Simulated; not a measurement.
# ScH2, Hartree-Fock: a self-consistent calculation at fixed positions

Program: an electronic-structure code (development build), plane waves with its own PAW datasets. The cell is strained, with displaced atoms. It was generated, and needn't be a real material.

## Input

Lengths are in Å, energies in eV and positions fractional. Keys for the starting density, mixing and convergence are left out.

```yaml
crystal:
  lattice:
    - [0.008953, 2.493554, 2.375166]
    - [2.502606, -0.00378, 2.387899]
    - [2.463879, 2.467559, 0.034947]
  atoms:
    - { symbol: Sc, position: [0.02227, 0.033211, 0.020461] }
    - { symbol: H, position: [0.207207, 0.242989, 0.325498] }
    - { symbol: H, position: [0.725844, 0.774343, 0.752971] }
kpoints:
  mp_grid: { grid: [4, 4, 4], shift: [0, 0, 0] }
magnetization:
  spin_polarized: false
scf:
  occupations: { method: cold, width: 0.0135 }
hamiltonian:
  pseudopotentials: { kind: paw }
  xc: hf
basis:
  ecutwfc: 420
```

## Result

The hybrid ran on the mesh above. Its free energy and density were then corrected to a 6×6×6 mesh, by adding the change that a PBE run showed between the two meshes.

- Free energy: -2146.7797 eV per cell, -715.5932 eV per atom (its zero depends on the PAW datasets)
- Valence electrons: 13
- k-points at the start of the run: 36
- Spin: not polarised

Electrons near each atom are the smooth valence density's integral over a sphere (radii in Å: Sc 1.40, H 0.66). The spheres may overlap, only waves up to 11 Å⁻¹ are summed, and the values aren't ionic charges.

| Atom | Electrons |
|---|---|
| Sc 1 | 9.33 |
| H 2 | 0.75 |
| H 3 | 0.75 |

Long-wave Fourier components of the smooth valence density, as its integral over the cell times exp(-iG·r), in electrons:

| h k l | d, Å | Re | Im |
|---|---|---|---|
| 0 1 0 | 2.838 | 5.82 | -1.21 |
| 1 1 1 | 2.834 | 5.24 | -2.67 |
| 1 0 0 | 2.818 | 5.77 | -0.79 |
| 0 0 1 | 2.779 | 5.28 | -0.65 |
| 1 0 1 | 2.482 | 3.66 | -1.34 |
| 0 1 1 | 2.478 | 3.60 | -1.31 |
| 1 1 0 | 2.364 | 3.37 | -1.91 |
| 1 -1 0 | 1.764 | 4.14 | 0.46 |
| 1 1 2 | 1.743 | 3.42 | -2.11 |
| 1 2 1 | 1.728 | 3.30 | -2.16 |
| 2 1 1 | 1.720 | 3.41 | -1.74 |
| 0 1 -1 | 1.704 | 3.86 | -0.11 |
| 1 0 -1 | 1.694 | 3.76 | 0.30 |
| 0 2 1 | 1.500 | 2.06 | -1.24 |

This state isn't known to be the ground state.
